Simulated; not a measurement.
# Ni3AgMn12N4, r2SCAN: a self-consistent calculation at fixed positions

Program: an electronic-structure code (development build), plane waves with its own PAW datasets. The cell is a crystal's, with a point defect. It was generated, and needn't be a real material.

## Input

Lengths are in Å, energies in eV and positions fractional. Keys for the starting density, mixing and convergence are left out.

```yaml
crystal:
  lattice:
    - [7.766439, 0.010155, 0.007611]
    - [0.010155, 7.783004, -0.013483]
    - [0.003806, -0.006742, 3.88421]
  atoms:
    - { symbol: Ni, position: [0.986953, 1.2e-05, 0.999231] }
    - { symbol: Ni, position: [0.992499, 0.488465, 0.995809] }
    - { symbol: Ni, position: [0.487336, 0.997027, 0.977391] }
    - { symbol: Ag, position: [0.510799, 0.501429, 0.969391] }
    - { symbol: Mn, position: [0.015835, 0.260513, 0.491028] }
    - { symbol: Mn, position: [0.001246, 0.732502, 0.488088] }
    - { symbol: Mn, position: [0.492228, 0.245765, 0.460923] }
    - { symbol: Mn, position: [0.510555, 0.744371, 0.515128] }
    - { symbol: Mn, position: [0.235895, 0.983289, 0.521157] }
    - { symbol: Mn, position: [0.243941, 0.490884, 0.508391] }
    - { symbol: Mn, position: [0.75004, 0.003114, 0.48594] }
    - { symbol: Mn, position: [0.761705, 0.500118, 0.498743] }
    - { symbol: Mn, position: [0.247784, 0.251231, 0.00019] }
    - { symbol: Mn, position: [0.255486, 0.750703, 0.987035] }
    - { symbol: Mn, position: [0.76254, 0.240065, 0.035794] }
    - { symbol: Mn, position: [0.739491, 0.751068, 0.016326] }
    - { symbol: "N", position: [0.240044, 0.250049, 0.494324] }
    - { symbol: "N", position: [0.252829, 0.752299, 0.530474] }
    - { symbol: "N", position: [0.754086, 0.239457, 0.511161] }
    - { symbol: "N", position: [0.757077, 0.745312, 0.490907] }
kpoints:
  mp_grid: { grid: [3, 3, 5], shift: [0.0, 0.5, 0.5] }
magnetization:
  spin_polarized: false
scf:
  occupations: { method: fermi_dirac }
  lower_state_search: "off"
hamiltonian:
  pseudopotentials: { kind: paw }
  xc: r2scan
total_charge: 1
basis:
  ecutwfc: 500
```

## Result

- Free energy: -73533.7097 eV per cell, -3676.6855 eV per atom (its zero depends on the PAW datasets)
- Energy extrapolated to zero smearing: -73533.1843 eV per cell
- Valence electrons: 272
- k-points at the start of the run: 23
- Spin: not polarised

Electrons near each atom are the smooth valence density's integral over a sphere (radii in Å: Ni 1.38, Ag 1.40, Mn 1.40, N 1.02). The spheres may overlap, only waves up to 11 Å⁻¹ are summed, and the values aren't ionic charges.

| Atom | Electrons |
|---|---|
| Ni 1 | 17.47 |
| Ni 2 | 17.55 |
| Ni 3 | 17.46 |
| Ag 4 | 18.30 |
| Mn 5 | 15.24 |
| Mn 6 | 14.89 |
| Mn 7 | 14.71 |
| Mn 8 | 14.90 |
| Mn 9 | 14.95 |
| Mn 10 | 14.93 |
| Mn 11 | 14.95 |
| Mn 12 | 14.91 |
| Mn 13 | 14.92 |
| Mn 14 | 15.01 |
| Mn 15 | 14.96 |
| Mn 16 | 14.95 |
| N 17 | 5.31 |
| N 18 | 5.25 |
| N 19 | 5.15 |
| N 20 | 5.23 |

Long-wave Fourier components of the smooth valence density, as its integral over the cell times exp(-iG·r), in electrons:

| h k l | d, Å | Re | Im |
|---|---|---|---|
| 0 1 0 | 7.783 | -2.03 | -0.38 |
| 1 0 0 | 7.766 | 2.67 | 0.76 |
| 1 1 0 | 5.505 | -4.08 | -4.98 |
| 1 -1 0 | 5.490 | -0.40 | 3.74 |
| 0 2 0 | 3.892 | -2.78 | 1.71 |
| 0 0 1 | 3.884 | -2.92 | 0.86 |
| 2 0 0 | 3.883 | -3.13 | 1.04 |
| 1 2 0 | 3.483 | 9.41 | 5.52 |
| 0 1 -1 | 3.480 | 10.1 | 0.09 |
| 2 1 0 | 3.478 | -0.23 | 1.88 |
| 1 0 1 | 3.477 | 5.95 | -1.95 |
| 1 -2 0 | 3.475 | -3.86 | 0.84 |
| 1 0 -1 | 3.471 | -10.1 | 6.24 |
| 2 -1 0 | 3.471 | -4.68 | 3.68 |

This state isn't known to be the ground state.
